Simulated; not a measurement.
# Ir4Tl2, LDA +U with spin-orbit coupling: a self-consistent calculation at fixed positions

Program: an electronic-structure code (development build), plane waves with its own PAW datasets. The cell is a known structure type with other elements put in, at an estimated volume. It was generated, and needn't be a real material.

## Input

Lengths are in Å, energies in eV and positions fractional. Keys for the starting density, mixing and convergence are left out.

```yaml
crystal:
  lattice:
    - [0.0, 3.88627, 3.88627]
    - [3.88627, 0.0, 3.88627]
    - [3.88627, 3.88627, 0.0]
  atoms:
    - { symbol: Ir, position: [0.625, 0.625, 0.625] }
    - { symbol: Ir, position: [0.125, 0.625, 0.625] }
    - { symbol: Ir, position: [0.625, 0.625, 0.125] }
    - { symbol: Ir, position: [0.625, 0.125, 0.625] }
    - { symbol: Tl, position: [0.0, 0.0, 0.0] }
    - { symbol: Tl, position: [0.25, 0.25, 0.25] }
kpoints:
  mp_grid: { grid: [4, 4, 4], shift: [0.0, 0.0, 0.0] }
magnetization:
  noncollinear: true
  spin_orbit: true
scf:
  occupations: { method: fermi_dirac, width: 0.0105 }
hamiltonian:
  pseudopotentials: { kind: paw_fr }
  xc: lda
  hubbard:
    projectors: all-electron-ortho-atomic
    sites: [{ species: Ir, l: d, u_eff: 1.76 }]
basis:
  ecutwfc: 420
```

## Result

- Free energy: -69127.4463 eV per cell, -11521.2410 eV per atom (its zero depends on the PAW datasets)
- Energy extrapolated to zero smearing: -69127.4427 eV per cell
- Valence electrons: 94
- k-points at the start of the run: 8
- Spin: spinor wavefunctions, with every site's spin moment under 0.01 μB

Electrons near each atom are the smooth valence density's integral over a sphere (radii in Å: Ir 1.40, Tl 1.40). The spheres may overlap, only waves up to 11 Å⁻¹ are summed, and the values aren't ionic charges.

| Atom | Electrons |
|---|---|
| Ir 1 | 15.83 |
| Ir 2 | 15.83 |
| Ir 3 | 15.83 |
| Ir 4 | 15.83 |
| Tl 5 | 11.24 |
| Tl 6 | 11.24 |

Eigenvalues of the Hubbard occupation matrices (spin and orbital together):

- Ir 1 5d: 0.67 0.67 0.70 0.70 0.76 0.76 0.89 0.89 0.94 0.94
- Ir 2 5d: 0.67 0.67 0.70 0.70 0.76 0.76 0.89 0.89 0.94 0.94
- Ir 3 5d: 0.67 0.67 0.70 0.70 0.76 0.76 0.89 0.89 0.94 0.94
- Ir 4 5d: 0.67 0.67 0.70 0.70 0.76 0.76 0.89 0.89 0.94 0.94

Long-wave Fourier components of the smooth valence density, as its integral over the cell times exp(-iG·r), in electrons:

| h k l | d, Å | Re | Im |
|---|---|---|---|
| 0 0 1 | 4.487 | -9.13 | 9.13 |
| 0 1 0 | 4.487 | -9.13 | 9.13 |
| 1 0 0 | 4.487 | -9.13 | 9.13 |
| 1 1 1 | 4.487 | -9.13 | -9.13 |
| 1 2 1 | 2.748 | 12.4 | 0.00 |
| 2 1 1 | 2.748 | 12.4 | 0.00 |
| 0 1 -1 | 2.748 | 12.4 | 0.00 |
| 1 0 -1 | 2.748 | 12.4 | 0.00 |
| 1 1 2 | 2.748 | 12.4 | 0.00 |
| 1 -1 0 | 2.748 | 12.4 | 0.00 |
| 0 2 1 | 2.344 | 15.4 | 15.4 |
| 1 2 2 | 2.344 | 15.4 | -15.4 |
| 2 0 1 | 2.344 | 15.4 | 15.4 |
| 2 1 2 | 2.344 | 15.4 | -15.4 |

A later search on this cell and these settings reached a lower state, so the state above isn't the ground state.
